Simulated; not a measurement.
# HfZn2, a composed functional: a self-consistent calculation at fixed positions

Program: an electronic-structure code (development build), plane waves with its own PAW datasets. The cell is a known structure type with other elements put in, then strained and with its atoms displaced. It was generated, and needn't be a real material.

## Input

Lengths are in Å, energies in eV and positions fractional. Keys for the starting density, mixing and convergence are left out.

```yaml
crystal:
  lattice:
    - [-0.03838, 3.376007, 0.0335]
    - [3.334452, -0.03838, 0.013647]
    - [1.630958, 1.626893, -4.139036]
  atoms:
    - { symbol: Hf, position: [0.955622, 0.963823, 0.031042] }
    - { symbol: Zn, position: [0.257075, 0.286925, 0.407417] }
    - { symbol: Zn, position: [0.679776, 0.649744, 0.651043] }
kpoints:
  mp_grid: { grid: [6, 6, 4], shift: [0.0, 0.5, 0.0] }
magnetization:
  spin_polarized: false
scf:
  occupations: { method: fermi_dirac }
  lower_state_search: "off"
hamiltonian:
  pseudopotentials: { kind: paw }
  xc: { exchange: b88, correlation: lda }
basis:
  ecutwfc: 420
```

## Result

- Free energy: -22562.2758 eV per cell, -7520.7586 eV per atom (its zero depends on the PAW datasets)
- Energy extrapolated to zero smearing: -22562.2327 eV per cell
- Valence electrons: 50
- k-points at the start of the run: 72
- Spin: not polarised

Electrons near each atom are the smooth valence density's integral over a sphere (radii in Å: Hf 1.40, Zn 1.40). The spheres may overlap, only waves up to 11 Å⁻¹ are summed, and the values aren't ionic charges.

| Atom | Electrons |
|---|---|
| Hf 1 | 24.17 |
| Zn 2 | 11.70 |
| Zn 3 | 11.71 |

Long-wave Fourier components of the smooth valence density, as its integral over the cell times exp(-iG·r), in electrons:

| h k l | d, Å | Re | Im |
|---|---|---|---|
| 0 0 1 | 4.162 | 6.40 | -1.43 |
| 1 0 0 | 3.150 | 13.2 | 4.13 |
| 1 0 1 | 3.106 | 9.11 | 1.37 |
| 0 1 0 | 3.104 | 10.3 | 2.59 |
| 0 1 1 | 3.086 | 12.1 | 0.49 |
| 1 -1 0 | 2.399 | 29.0 | 0.74 |
| 1 1 1 | 2.345 | 27.7 | 7.42 |
| 1 0 -1 | 2.165 | 22.4 | 10.3 |
| 0 1 -1 | 2.142 | 23.5 | 10.0 |
| 0 1 2 | 2.124 | 24.5 | -4.10 |
| 1 0 2 | 2.122 | 25.5 | -3.59 |
| 1 -1 -1 | 2.086 | 1.50 | 1.10 |
| 0 0 2 | 2.081 | 12.3 | -5.03 |
| 1 -1 1 | 2.071 | 5.08 | -0.43 |

This state isn't known to be the ground state.
